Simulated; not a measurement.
# H2, PBEsol: a self-consistent calculation at fixed positions

Program: an electronic-structure code (development build), plane waves with its own PAW datasets. The cell is a known structure type with other elements put in, then strained and with its atoms displaced. It was generated, and needn't be a real material.

## Input

Lengths are in Å, energies in eV and positions fractional. Keys for the starting density, mixing and convergence are left out.

```yaml
crystal:
  lattice:
    - [1.069718, 1.942044, 0.022058]
    - [-1.014726, 1.910295, -0.011013]
    - [0.05225, 0.010075, 3.575214]
  atoms:
    - { symbol: H, position: [0.377967, 0.296229, 0.316951] }
    - { symbol: H, position: [0.637771, 0.774773, 0.794804] }
kpoints:
  mp_grid: { grid: [9, 10, 5], shift: [0.0, 0.0, 0.5] }
magnetization:
  spin_polarized: false
scf:
  occupations: { method: fermi_dirac }
  lower_state_search: "off"
hamiltonian:
  pseudopotentials: { kind: paw }
  xc: pbesol
basis:
  ecutwfc: 420
```

## Result

- Free energy: -28.0566 eV per cell, -14.0283 eV per atom (its zero depends on the PAW datasets)
- Energy extrapolated to zero smearing: -28.0470 eV per cell
- Valence electrons: 2
- k-points at the start of the run: 226
- Spin: not polarised

Electrons near each atom are the smooth valence density's integral over a sphere (radii in Å: H 0.66). The spheres may overlap, only waves up to 11 Å⁻¹ are summed, and the values aren't ionic charges.

| Atom | Electrons |
|---|---|
| H 1 | 0.40 |
| H 2 | 0.40 |

Long-wave Fourier components of the smooth valence density, as its integral over the cell times exp(-iG·r), in electrons:

| h k l | d, Å | Re | Im |
|---|---|---|---|
| 0 0 1 | 3.574 | -0.09 | 0.03 |
| 1 1 0 | 1.925 | -0.36 | 0.10 |
| 1 0 0 | 1.855 | -0.33 | 0.02 |
| 0 0 2 | 1.787 | -0.33 | 0.28 |
| 1 1 1 | 1.699 | 0.25 | -0.18 |
| 1 1 -1 | 1.692 | -0.26 | -0.02 |
| 1 0 1 | 1.667 | -0.23 | 0.10 |
| 0 1 -1 | 1.631 | 0.35 | 0.04 |
| 1 0 -1 | 1.627 | 0.26 | 0.08 |
| 0 1 1 | 1.599 | -0.28 | 0.18 |
| 1 1 2 | 1.313 | 0.07 | -0.10 |
| 1 1 -2 | 1.307 | 0.15 | 0.07 |
| 1 0 2 | 1.306 | 0.12 | -0.11 |
| 1 0 -2 | 1.268 | 0.09 | 0.07 |

This state isn't known to be the ground state.
